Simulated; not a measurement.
# Hg3Tl, BLYP with spin-orbit coupling: a self-consistent calculation at fixed positions

Program: an electronic-structure code (development build), plane waves with its own PAW datasets. The cell is strained, with displaced atoms. It was generated, and needn't be a real material.

## Input

Lengths are in Å, energies in eV and positions fractional. Keys for the starting density, mixing and convergence are left out.

```yaml
crystal:
  lattice:
    - [4.648236, -0.00171, -0.004641]
    - [-0.00171, 4.633407, 0.013028]
    - [-0.004641, 0.013028, 4.623706]
  atoms:
    - { symbol: Hg, position: [0.008268, 0.536656, 0.541876] }
    - { symbol: Hg, position: [0.502583, 0.975388, 0.535412] }
    - { symbol: Hg, position: [0.551528, 0.503994, 0.002747] }
    - { symbol: Tl, position: [0.013667, 0.026514, 0.016323] }
kpoints:
  mp_grid: { grid: [4, 4, 4], shift: [0.5, 0.0, 0.0] }
magnetization:
  noncollinear: true
  spin_orbit: true
scf:
  occupations: { method: fermi_dirac, width: 0.1117 }
hamiltonian:
  pseudopotentials: { kind: paw_fr }
  xc: blyp
basis:
  ecutwfc: 420
```

## Result

- Free energy: -53153.6802 eV per cell, -13288.4200 eV per atom (its zero depends on the PAW datasets)
- Energy extrapolated to zero smearing: -53153.6469 eV per cell
- Valence electrons: 73
- k-points at the start of the run: 32
- Spin: spinor wavefunctions, with every site's spin moment under 0.01 μB

Electrons near each atom are the smooth valence density's integral over a sphere (radii in Å: Hg 1.40, Tl 1.40). The spheres may overlap, only waves up to 11 Å⁻¹ are summed, and the values aren't ionic charges.

| Atom | Electrons |
|---|---|
| Hg 1 | 18.59 |
| Hg 2 | 18.58 |
| Hg 3 | 18.58 |
| Tl 4 | 11.29 |

Long-wave Fourier components of the smooth valence density, as its integral over the cell times exp(-iG·r), in electrons:

| h k l | d, Å | Re | Im |
|---|---|---|---|
| 1 0 0 | 4.648 | -5.71 | 3.73 |
| 0 1 0 | 4.633 | -6.41 | 4.97 |
| 0 0 1 | 4.624 | -5.62 | 6.48 |
| 1 -1 0 | 3.283 | -6.06 | -3.45 |
| 0 1 1 | 3.282 | -7.69 | -6.88 |
| 1 0 -1 | 3.281 | -5.21 | 4.11 |
| 1 1 0 | 3.280 | -6.24 | -4.58 |
| 1 0 1 | 3.275 | -4.92 | 4.05 |
| 0 1 -1 | 3.264 | -4.93 | -4.86 |
| 1 -1 -1 | 2.683 | 38.3 | 3.38 |
| 1 1 1 | 2.679 | 37.1 | -12.9 |
| 1 1 -1 | 2.672 | 38.3 | -0.80 |
| 1 -1 1 | 2.670 | 38.2 | -8.89 |
| 2 0 0 | 2.324 | 31.6 | -7.94 |

This state isn't known to be the ground state.
